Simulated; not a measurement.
# Cu4Ge2, PBE: a self-consistent calculation at fixed positions

Program: an electronic-structure code (development build), plane waves with its own PAW datasets. The system is an isolated atom, molecule or cluster in a periodic box.

## Input

Lengths are in Å, energies in eV and positions fractional. Keys for the starting density, mixing and convergence are left out.

```yaml
crystal:
  lattice:
    - [14.667485, 0.0, 0.0]
    - [0.0, 15.271396, 0.0]
    - [0.0, 0.0, 14.991455]
  atoms:
    - { symbol: Cu, position: [0.444541316, 0.394989985, 0.379223771], spin: 1 }
    - { symbol: Cu, position: [0.612400071, 0.450679106, 0.45401427], spin: 1 }
    - { symbol: Ge, position: [0.423174584, 0.627727813, 0.516377235] }
    - { symbol: Ge, position: [0.469607247, 0.490614981, 0.504886004] }
    - { symbol: Cu, position: [0.551214774, 0.425474129, 0.620776229], spin: 1 }
    - { symbol: Cu, position: [0.387599929, 0.372272187, 0.553136414], spin: 1 }
kpoints:
  mp_grid: { grid: [1, 1, 1], shift: [0.0, 0.0, 0.0] }
magnetization:
  spin_polarized: true
scf:
  occupations: { method: fermi_dirac, width: 0.0213 }
hamiltonian:
  pseudopotentials: { kind: paw }
  xc: pbe
basis:
  ecutwfc: 420
```

## Result

- Free energy: -35080.5513 eV per cell, -5846.7586 eV per atom (its zero depends on the PAW datasets)
- Energy extrapolated to zero smearing: -35080.5513 eV per cell
- Valence electrons: 104
- k-points at the start of the run: 1
- Spin: collinear
- Total spin moment of the cell: about 2.0 μB

Electrons near each atom are the smooth valence density's integral over a sphere (radii in Å: Cu 1.40, Ge 1.40). The spheres may overlap, only waves up to 11 Å⁻¹ are summed, and the values aren't ionic charges. The spin moments are the program's own, from other spheres that don't overlap.

| Atom | Electrons | Spin moment, μB |
|---|---|---|
| Cu 1 | 18.11 | 0.03 |
| Cu 2 | 18.18 | 0.03 |
| Ge 3 | 12.71 | 0.29 |
| Ge 4 | 13.29 | 0.01 |
| Cu 5 | 18.17 | 0.02 |
| Cu 6 | 18.19 | 0.02 |

Long-wave Fourier components of the smooth valence density, as its integral over the cell times exp(-iG·r), in electrons:

| h k l | d, Å | Re | Im |
|---|---|---|---|
| 0 1 0 | 15.271 | -85.7 | -29.9 |
| 0 0 1 | 14.992 | -90.4 | 2.64 |
| 1 0 0 | 14.668 | -89.6 | -9.50 |
| 0 1 1 | 10.698 | 74.2 | 21.5 |
| 0 1 -1 | 10.698 | 74.8 | 25.2 |
| 1 1 0 | 10.579 | 72.3 | 28.8 |
| 1 -1 0 | 10.579 | 75.9 | -21.5 |
| 1 0 1 | 10.484 | 77.1 | 6.64 |
| 1 0 -1 | 10.484 | 77.6 | 11.3 |
| 1 1 1 | 8.643 | -61.7 | -19.8 |
| 1 1 -1 | 8.643 | -64.0 | -25.8 |
| 1 -1 1 | 8.643 | -65.4 | 16.5 |
| 1 -1 -1 | 8.643 | -65.1 | 14.7 |
| 0 2 0 | 7.636 | 41.8 | 49.0 |

This state isn't known to be the ground state.
